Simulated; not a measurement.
# Tb2Au2Ge2, PBE with spin-orbit coupling: a self-consistent calculation at fixed positions

Program: an electronic-structure code (development build), plane waves with its own PAW datasets. The cell is a known structure type with other elements put in, at an estimated volume. It was generated, and needn't be a real material.

## Input

Lengths are in Å, energies in eV and positions fractional. Keys for the starting density, mixing and convergence are left out.

```yaml
crystal:
  lattice:
    - [4.514861, 0.0, 0.0]
    - [-2.25743, 3.909985, 0.0]
    - [0.0, 0.0, 7.292165]
  atoms:
    - { symbol: Tb, position: [0.0, 0.0, 0.5], spin: 6, spin_axis: [0.0, 0.0, 1.0] }
    - { symbol: Au, position: [0.6667, 0.3333, 0.2158] }
    - { symbol: Au, position: [0.6666, 0.3333, 0.7842] }
    - { symbol: Tb, position: [0.0, 0.0, 0.0], spin: 6, spin_axis: [0.0, 0.0, 1.0] }
    - { symbol: Ge, position: [0.3333, 0.6667, 0.297] }
    - { symbol: Ge, position: [0.3334, 0.6667, 0.703] }
kpoints:
  mp_grid: { grid: [5, 5, 3], shift: [0.0, 0.0, 0.0] }
magnetization:
  noncollinear: true
  spin_orbit: true
scf:
  occupations: { method: fermi_dirac }
hamiltonian:
  pseudopotentials: { kind: paw_fr }
  xc: pbe
basis:
  ecutwfc: 420
```

## Result

- Free energy: -54878.4101 eV per cell, -9146.4017 eV per atom (its zero depends on the PAW datasets)
- Energy extrapolated to zero smearing: -54878.2040 eV per cell
- Valence electrons: 104
- k-points at the start of the run: 45
- Spin: spinor wavefunctions
- Total spin moment of the cell: about (0.0, 0.0, 11.6) μB

Electrons near each atom are the smooth valence density's integral over a sphere (radii in Å: Tb 1.40, Au 1.40, Ge 1.40). The spheres may overlap, only waves up to 11 Å⁻¹ are summed, and the values aren't ionic charges. The spin moments are the program's own, under a smooth weight round each atom that overlaps its neighbours', so an atom can show some of a neighbour's spin and they needn't add up to the total.

| Atom | Electrons | Spin moment (x, y, z), μB |
|---|---|---|
| Tb 1 | 16.80 | 0.00, 0.00, 5.52 |
| Au 2 | 17.94 | 0.00, 0.00, 0.01 |
| Au 3 | 17.94 | 0.00, 0.00, 0.01 |
| Tb 4 | 16.68 | 0.00, 0.00, 5.53 |
| Ge 5 | 13.01 | 0.00, 0.00, -0.01 |
| Ge 6 | 13.01 | 0.00, 0.00, -0.01 |

Long-wave Fourier components of the smooth valence density, as its integral over the cell times exp(-iG·r), in electrons:

| h k l | d, Å | Re | Im |
|---|---|---|---|
| 0 0 1 | 7.292 | -0.14 | 0.00 |
| 0 1 0 | 3.910 | 2.20 | -5.45 |
| 1 0 0 | 3.910 | 2.19 | 5.45 |
| 1 -1 0 | 3.910 | 2.19 | -5.45 |
| 0 0 2 | 3.646 | -16.0 | 0.00 |
| 0 1 1 | 3.446 | 0.25 | -10.1 |
| 0 1 -1 | 3.446 | 0.25 | -10.1 |
| 1 0 1 | 3.446 | 0.25 | 10.1 |
| 1 0 -1 | 3.446 | 0.25 | 10.1 |
| 1 -1 1 | 3.446 | 0.25 | -10.1 |
| 1 -1 -1 | 3.446 | 0.25 | -10.1 |
| 0 1 2 | 2.667 | 37.8 | 3.39 |
| 0 1 -2 | 2.667 | 37.8 | 3.39 |
| 1 0 2 | 2.667 | 37.8 | -3.39 |

This state isn't known to be the ground state. An open f shell has many self-consistent states, and a run often ends in a higher one.
